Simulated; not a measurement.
# Eu2Si2K2S8, PBE: a self-consistent calculation at fixed positions

Program: an electronic-structure code (development build), plane waves with its own PAW datasets. The cell is strained, with displaced atoms. It was generated, and needn't be a real material.

## Input

Lengths are in Å, energies in eV and positions fractional. Keys for the starting density, mixing and convergence are left out.

```yaml
crystal:
  lattice:
    - [6.476283, -0.089574, 0.053936]
    - [-0.091749, 6.672878, 0.03159]
    - [-2.574939, 0.075699, 8.33428]
  atoms:
    - { symbol: Eu, position: [0.283183, 0.20459, 0.437134] }
    - { symbol: Eu, position: [0.730438, 0.704013, 0.558206] }
    - { symbol: Si, position: [0.713302, 0.192664, 0.305631] }
    - { symbol: Si, position: [0.2993, 0.670279, 0.697986] }
    - { symbol: K, position: [0.225374, 0.189322, 0.937178] }
    - { symbol: K, position: [0.766412, 0.70344, 0.073185] }
    - { symbol: S, position: [0.47363, 0.951272, 0.698267] }
    - { symbol: S, position: [0.507709, 0.436731, 0.295491] }
    - { symbol: S, position: [0.529099, 0.472334, 0.731557] }
    - { symbol: S, position: [0.486388, 0.94639, 0.277013] }
    - { symbol: S, position: [0.932685, 0.189077, 0.176163] }
    - { symbol: S, position: [0.135049, 0.651254, 0.856195] }
    - { symbol: S, position: [0.093897, 0.648397, 0.437428] }
    - { symbol: S, position: [0.914033, 0.101322, 0.579157] }
kpoints:
  mp_grid: { grid: [3, 3, 2], shift: [0.5, 0.5, 0.0] }
magnetization:
  spin_polarized: false
scf:
  occupations: { method: fermi_dirac }
  lower_state_search: "off"
hamiltonian:
  pseudopotentials: { kind: paw }
  xc: pbe
basis:
  ecutwfc: 420
```

## Result

- Free energy: -29101.0977 eV per cell, -2078.6498 eV per atom (its zero depends on the PAW datasets)
- Energy extrapolated to zero smearing: -29100.2652 eV per cell
- Valence electrons: 108
- k-points at the start of the run: 10
- Spin: not polarised

Electrons near each atom are the smooth valence density's integral over a sphere (radii in Å: Eu 1.40, Si 1.40, K 1.40, S 1.32). The spheres may overlap, only waves up to 11 Å⁻¹ are summed, and the values aren't ionic charges.

| Atom | Electrons |
|---|---|
| Eu 1 | 14.71 |
| Eu 2 | 14.67 |
| Si 3 | 3.96 |
| Si 4 | 4.44 |
| K 5 | 7.82 |
| K 6 | 7.81 |
| S 7 | 5.43 |
| S 8 | 5.49 |
| S 9 | 5.59 |
| S 10 | 5.43 |
| S 11 | 5.49 |
| S 12 | 5.51 |
| S 13 | 5.31 |
| S 14 | 5.25 |

Long-wave Fourier components of the smooth valence density, as its integral over the cell times exp(-iG·r), in electrons:

| h k l | d, Å | Re | Im |
|---|---|---|---|
| 0 0 1 | 8.355 | -25.0 | -0.90 |
| 0 1 0 | 6.671 | 0.21 | 0.93 |
| 1 0 0 | 6.202 | -7.80 | -1.78 |
| 1 0 -1 | 5.848 | 4.38 | -1.01 |
| 0 1 1 | 5.238 | -14.6 | -5.06 |
| 0 1 -1 | 5.188 | 11.8 | 3.55 |
| 1 -1 0 | 4.597 | 25.3 | -5.55 |
| 1 1 0 | 4.490 | -23.8 | -6.25 |
| 1 -1 -1 | 4.462 | -7.74 | 3.07 |
| 1 0 1 | 4.411 | 8.27 | -1.70 |
| 1 1 -1 | 4.335 | 8.24 | -3.41 |
| 0 0 2 | 4.178 | 10.2 | 0.42 |
| 1 0 -2 | 4.044 | -16.3 | 0.85 |
| 1 -1 1 | 3.699 | -9.72 | 2.76 |

This state isn't known to be the ground state.
